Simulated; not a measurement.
# N2Ga4, LDA with spin-orbit coupling: a self-consistent calculation at fixed positions

Program: an electronic-structure code (development build), plane waves with its own PAW datasets. The cell is a known structure type with other elements put in, then strained and with its atoms displaced. It was generated, and needn't be a real material.

## Input

Lengths are in Å, energies in eV and positions fractional. Keys for the starting density, mixing and convergence are left out.

```yaml
crystal:
  lattice:
    - [2.001339, 3.4655, -0.000135]
    - [-2.000681, 3.46512, -0.000204]
    - [0.000111, -0.000317, 6.46796]
  atoms:
    - { symbol: "N", position: [0.98753, 0.016018, 0.244058] }
    - { symbol: "N", position: [0.000288, 0.999446, 0.742388] }
    - { symbol: Ga, position: [0.327726, 0.318252, 0.033813] }
    - { symbol: Ga, position: [0.672073, 0.646618, 0.539511] }
    - { symbol: Ga, position: [0.347999, 0.334982, 0.468995] }
    - { symbol: Ga, position: [0.67175, 0.659948, 0.955704] }
kpoints:
  mp_grid: { grid: [5, 5, 3], shift: [0.0, 0.0, 0.5] }
magnetization:
  noncollinear: true
  spin_orbit: true
scf:
  occupations: { method: fermi_dirac }
hamiltonian:
  pseudopotentials: { kind: paw_fr }
  xc: lda
basis:
  ecutwfc: 420
```

## Result

- Free energy: -15567.9776 eV per cell, -2594.6629 eV per atom (its zero depends on the PAW datasets)
- Energy extrapolated to zero smearing: -15567.8918 eV per cell
- Valence electrons: 62
- k-points at the start of the run: 38
- Spin: spinor wavefunctions, with every site's spin moment under 0.01 μB

Electrons near each atom are the smooth valence density's integral over a sphere (radii in Å: N 1.02, Ga 1.40). The spheres may overlap, only waves up to 11 Å⁻¹ are summed, and the values aren't ionic charges.

| Atom | Electrons |
|---|---|
| N 1 | 4.31 |
| N 2 | 4.33 |
| Ga 3 | 12.03 |
| Ga 4 | 12.10 |
| Ga 5 | 12.06 |
| Ga 6 | 12.06 |

Long-wave Fourier components of the smooth valence density, as its integral over the cell times exp(-iG·r), in electrons:

| h k l | d, Å | Re | Im |
|---|---|---|---|
| 0 0 1 | 6.468 | -0.18 | 1.36 |
| 1 0 0 | 3.466 | -11.9 | 0.92 |
| 0 1 0 | 3.465 | -12.6 | -1.60 |
| 1 1 0 | 3.465 | -11.2 | -0.79 |
| 0 0 2 | 3.234 | 26.7 | -0.40 |
| 1 0 -1 | 3.055 | 8.01 | -0.32 |
| 1 0 1 | 3.055 | -6.05 | -0.94 |
| 0 1 -1 | 3.055 | 8.97 | 0.92 |
| 1 1 -1 | 3.055 | -9.68 | -0.41 |
| 0 1 1 | 3.054 | -6.02 | -1.04 |
| 1 1 1 | 3.054 | 4.82 | -0.97 |
| 1 0 -2 | 2.365 | -18.2 | 0.34 |
| 1 0 2 | 2.365 | -19.7 | -1.31 |
| 0 1 -2 | 2.365 | -18.5 | -0.83 |

A later search on this cell and these settings reached a lower state, so the state above isn't the ground state.
